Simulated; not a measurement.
# Bi2N6Ti8, LDA +U: a self-consistent calculation at fixed positions

Program: an electronic-structure code (development build), plane waves with its own PAW datasets. The cell is a known structure type with other elements put in, at an estimated volume. It was generated, and needn't be a real material.

## Input

Lengths are in Å, energies in eV and positions fractional. Keys for the starting density, mixing and convergence are left out.

```yaml
crystal:
  lattice:
    - [1.5830857, 2.7419823, 0.0]
    - [-1.5830857, 2.7419823, 0.0]
    - [0.0, 0.0, 24.76620814]
  atoms:
    - { symbol: Bi, position: [0.3333, 0.3334, 0.25] }
    - { symbol: Bi, position: [0.6666, 0.6667, 0.75] }
    - { symbol: "N", position: [0.0, 0.0, 0.0] }
    - { symbol: "N", position: [0.0, 0.0, 0.5] }
    - { symbol: Ti, position: [0.0, 0.0, 0.1547] }
    - { symbol: Ti, position: [0.0, 0.0, 0.6547] }
    - { symbol: Ti, position: [0.0, 0.0, 0.3453] }
    - { symbol: Ti, position: [0.0, 0.0, 0.8453] }
    - { symbol: Ti, position: [0.3333, 0.3334, 0.0542] }
    - { symbol: Ti, position: [0.6666, 0.6667, 0.5542] }
    - { symbol: Ti, position: [0.3333, 0.3334, 0.4458] }
    - { symbol: Ti, position: [0.6667, 0.6667, 0.9458] }
    - { symbol: "N", position: [0.6667, 0.6666, 0.10496] }
    - { symbol: "N", position: [0.3334, 0.3333, 0.60496] }
    - { symbol: "N", position: [0.6667, 0.6666, 0.39504] }
    - { symbol: "N", position: [0.3333, 0.3333, 0.89504] }
kpoints:
  mp_grid: { grid: [7, 7, 1], shift: [0.0, 0.0, 0.5] }
magnetization:
  spin_polarized: false
scf:
  occupations: { method: fermi_dirac }
  lower_state_search: "off"
hamiltonian:
  pseudopotentials: { kind: paw }
  xc: lda
  hubbard:
    projectors: all-electron-ortho-atomic
    sites: [{ species: Ti, l: d, u_eff: 2.75 }]
basis:
  ecutwfc: 420
```

## Result

- Free energy: -46015.6434 eV per cell, -2875.9777 eV per atom (its zero depends on the PAW datasets)
- Energy extrapolated to zero smearing: -46015.4745 eV per cell
- Valence electrons: 156
- k-points at the start of the run: 25
- Spin: not polarised

Electrons near each atom are the smooth valence density's integral over a sphere (radii in Å: Bi 1.40, N 1.02, Ti 1.40). The spheres may overlap, only waves up to 11 Å⁻¹ are summed, and the values aren't ionic charges.

| Atom | Electrons |
|---|---|
| Bi 1 | 13.14 |
| Bi 2 | 13.14 |
| N 3 | 4.81 |
| N 4 | 4.81 |
| Ti 5 | 11.00 |
| Ti 6 | 11.00 |
| Ti 7 | 11.00 |
| Ti 8 | 11.00 |
| Ti 9 | 11.01 |
| Ti 10 | 11.01 |
| Ti 11 | 11.01 |
| Ti 12 | 11.01 |
| N 13 | 4.86 |
| N 14 | 4.86 |
| N 15 | 4.86 |
| N 16 | 4.86 |

Eigenvalues of the Hubbard occupation matrices (for one spin):

- Ti 5 3d: 0.25 0.25 0.30 0.30 0.34
- Ti 6 3d: 0.25 0.25 0.30 0.30 0.34
- Ti 7 3d: 0.25 0.25 0.30 0.30 0.34
- Ti 8 3d: 0.25 0.25 0.30 0.30 0.34
- Ti 9 3d: 0.25 0.25 0.27 0.27 0.27
- Ti 10 3d: 0.25 0.25 0.27 0.27 0.27
- Ti 11 3d: 0.25 0.25 0.27 0.27 0.27
- Ti 12 3d: 0.25 0.25 0.27 0.27 0.27

Long-wave Fourier components of the smooth valence density, as its integral over the cell times exp(-iG·r), in electrons:

| h k l | d, Å | Re | Im |
|---|---|---|---|
| 0 0 2 | 12.383 | 5.03 | 0.00 |
| 0 0 4 | 6.192 | -3.66 | 0.00 |
| 0 0 6 | 4.128 | -7.88 | 0.00 |
| 0 0 8 | 3.096 | 6.18 | 0.00 |
| 0 1 0 | 2.742 | 6.44 | 0.00 |
| 1 0 0 | 2.742 | 6.45 | 0.00 |
| 1 1 0 | 2.742 | 6.45 | 0.00 |
| 0 1 1 | 2.725 | -13.3 | 0.01 |
| 0 1 -1 | 2.725 | 13.3 | -0.01 |
| 1 0 1 | 2.725 | -13.3 | 0.00 |
| 1 0 -1 | 2.725 | 13.3 | 0.01 |
| 1 1 1 | 2.725 | 13.3 | 0.00 |
| 1 1 -1 | 2.725 | -13.3 | 0.00 |
| 0 1 2 | 2.677 | -8.21 | 0.00 |

This state isn't known to be the ground state.
